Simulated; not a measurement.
# Sr4Pd4Rh2, PBE with spin-orbit coupling: a self-consistent calculation at fixed positions

Program: an electronic-structure code (development build), plane waves with its own PAW datasets. The cell is a known structure type with other elements put in, at an estimated volume. It was generated, and needn't be a real material.

## Input

Lengths are in Å, energies in eV and positions fractional. Keys for the starting density, mixing and convergence are left out.

```yaml
crystal:
  lattice:
    - [-5.248977, 0.0, 3.046065]
    - [5.248977, 0.0, 3.046065]
    - [0.0, 7.853633, 3.046065]
  atoms:
    - { symbol: Sr, position: [0.30638, 0.6416, 0.09872] }
    - { symbol: Sr, position: [0.74032, 0.4051, 0.90128] }
    - { symbol: Sr, position: [0.3916, 0.55638, 0.59872] }
    - { symbol: Sr, position: [0.1551, 0.99032, 0.40128] }
    - { symbol: Pd, position: [0.74642, 0.069, 0.24458] }
    - { symbol: Pd, position: [0.31358, 0.991, 0.75542] }
    - { symbol: Pd, position: [0.819, 0.99642, 0.74458] }
    - { symbol: Pd, position: [0.741, 0.56358, 0.25542] }
    - { symbol: Rh, position: [0.0, 0.0, 0.0] }
    - { symbol: Rh, position: [0.75, 0.25, 0.5] }
kpoints:
  mp_grid: { grid: [4, 4, 3], shift: [0.5, 0.5, 0.5] }
magnetization:
  noncollinear: true
  spin_orbit: true
scf:
  occupations: { method: fermi_dirac }
hamiltonian:
  pseudopotentials: { kind: paw_fr }
  xc: pbe
basis:
  ecutwfc: 420
```

## Result

- Free energy: -54892.2900 eV per cell, -5489.2290 eV per atom (its zero depends on the PAW datasets)
- Energy extrapolated to zero smearing: -54892.1593 eV per cell
- Valence electrons: 146
- k-points at the start of the run: 16
- Spin: spinor wavefunctions, with every site's spin moment under 0.01 μB

Electrons near each atom are the smooth valence density's integral over a sphere (radii in Å: Sr 1.40, Pd 1.40, Rh 1.40). The spheres may overlap, only waves up to 11 Å⁻¹ are summed, and the values aren't ionic charges.

| Atom | Electrons |
|---|---|
| Sr 1 | 8.03 |
| Sr 2 | 8.03 |
| Sr 3 | 8.03 |
| Sr 4 | 8.03 |
| Pd 5 | 17.28 |
| Pd 6 | 17.28 |
| Pd 7 | 17.28 |
| Pd 8 | 17.28 |
| Rh 9 | 16.17 |
| Rh 10 | 16.17 |

Long-wave Fourier components of the smooth valence density, as its integral over the cell times exp(-iG·r), in electrons:

| h k l | d, Å | Re | Im |
|---|---|---|---|
| 0 1 0 | 4.996 | 34.7 | -9.12 |
| 0 1 1 | 4.996 | 9.12 | 34.7 |
| 1 0 0 | 4.996 | 9.12 | 34.7 |
| 1 0 1 | 4.996 | 34.7 | -9.12 |
| 1 -1 1 | 4.364 | 15.3 | 0.00 |
| 1 -1 -1 | 4.364 | 15.3 | 0.00 |
| 0 0 2 | 3.927 | -21.7 | 0.00 |
| 0 1 2 | 3.714 | -8.76 | -4.19 |
| 0 1 -1 | 3.714 | 4.19 | -8.76 |
| 1 0 2 | 3.714 | 4.19 | -8.76 |
| 1 0 -1 | 3.714 | -8.76 | -4.19 |
| 1 -1 2 | 3.144 | 18.8 | 0.00 |
| 1 -1 -2 | 3.144 | -18.8 | 0.00 |
| 1 -2 0 | 2.979 | 2.51 | -2.83 |

This state isn't known to be the ground state.
